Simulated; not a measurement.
# FeBe7S8, PBE +U: a self-consistent calculation at fixed positions

Program: an electronic-structure code (development build), plane waves with its own PAW datasets. The cell is a crystal's, with a point defect. It was generated, and needn't be a real material.

## Input

Lengths are in Å, energies in eV and positions fractional. Keys for the starting density, mixing and convergence are left out.

```yaml
crystal:
  lattice:
    - [0.0, 4.85557741, 4.85557741]
    - [4.85557741, 0.0, 4.85557741]
    - [4.85557741, 4.85557741, 0.0]
  atoms:
    - { symbol: Fe, position: [0.0, 0.0, 0.0], spin: 4.0 }
    - { symbol: Be, position: [0.0, 0.0, 0.5] }
    - { symbol: Be, position: [0.0, 0.5, 0.0] }
    - { symbol: Be, position: [0.0, 0.5, 0.5] }
    - { symbol: Be, position: [0.5, 0.0, 0.0] }
    - { symbol: Be, position: [0.5, 0.0, 0.5] }
    - { symbol: Be, position: [0.5, 0.5, 0.0] }
    - { symbol: Be, position: [0.5, 0.5, 0.5] }
    - { symbol: S, position: [0.125, 0.125, 0.125] }
    - { symbol: S, position: [0.125, 0.125, 0.625] }
    - { symbol: S, position: [0.125, 0.625, 0.125] }
    - { symbol: S, position: [0.125, 0.625, 0.625] }
    - { symbol: S, position: [0.625, 0.125, 0.125] }
    - { symbol: S, position: [0.625, 0.125, 0.625] }
    - { symbol: S, position: [0.625, 0.625, 0.125] }
    - { symbol: S, position: [0.625, 0.625, 0.625] }
kpoints:
  mp_grid: { grid: [3, 3, 3], shift: [0.0, 0.0, 0.0] }
magnetization:
  spin_polarized: true
scf:
  occupations: { method: fermi_dirac, width: 0.0192 }
hamiltonian:
  pseudopotentials: { kind: paw }
  xc: pbe
  hubbard:
    projectors: all-electron-ortho-atomic
    sites: [{ species: Fe, l: d, u_eff: 5.4 }]
basis:
  ecutwfc: 420
total_charge: 2
```

## Result

- Free energy: -12370.5467 eV per cell, -773.1592 eV per atom (its zero depends on the PAW datasets)
- Energy extrapolated to zero smearing: -12370.5430 eV per cell
- Valence electrons: 76
- k-points at the start of the run: 4
- Spin: collinear
- Total spin moment of the cell: about 4.1 μB

Electrons near each atom are the smooth valence density's integral over a sphere (radii in Å: Fe 1.40, Be 1.31, S 1.32). The spheres may overlap, only waves up to 11 Å⁻¹ are summed, and the values aren't ionic charges. The spin moments are the program's own, from other spheres that don't overlap.

| Atom | Electrons | Spin moment, μB |
|---|---|---|
| Fe 1 | 16.17 | 3.42 |
| Be 2 | 2.32 | 0.01 |
| Be 3 | 2.32 | 0.01 |
| Be 4 | 2.32 | 0.01 |
| Be 5 | 2.32 | 0.01 |
| Be 6 | 2.32 | 0.01 |
| Be 7 | 2.32 | 0.01 |
| Be 8 | 2.33 | -0.01 |
| S 9 | 5.59 | 0.04 |
| S 10 | 5.59 | 0.04 |
| S 11 | 5.59 | 0.04 |
| S 12 | 5.48 | -0.05 |
| S 13 | 5.59 | 0.04 |
| S 14 | 5.48 | -0.05 |
| S 15 | 5.48 | -0.05 |
| S 16 | 5.48 | -0.05 |

Eigenvalues of the Hubbard occupation matrices (spin up; spin down):

- Fe 1 3d: 0.98 0.98 0.98 0.99 0.99; 0.09 0.09 0.35 0.35 0.35

Long-wave Fourier components of the smooth valence density, as its integral over the cell times exp(-iG·r), in electrons:

| h k l | d, Å | Re | Im |
|---|---|---|---|
| 0 0 1 | 5.607 | 12.7 | 0.10 |
| 0 1 0 | 5.607 | 12.7 | 0.10 |
| 1 0 0 | 5.607 | 12.7 | 0.10 |
| 1 1 1 | 5.607 | 12.7 | -0.10 |
| 0 1 1 | 4.856 | 12.5 | 0.00 |
| 1 0 1 | 4.856 | 12.5 | 0.00 |
| 1 1 0 | 4.856 | 12.5 | 0.00 |
| 0 1 -1 | 3.433 | 11.3 | 0.00 |
| 1 0 -1 | 3.433 | 11.3 | 0.00 |
| 1 1 2 | 3.433 | 11.3 | 0.00 |
| 1 -1 0 | 3.433 | 11.3 | 0.00 |
| 1 2 1 | 3.433 | 11.3 | 0.00 |
| 2 1 1 | 3.433 | 11.3 | 0.00 |
| 0 1 2 | 2.928 | 10.6 | 0.00 |

This state isn't known to be the ground state.
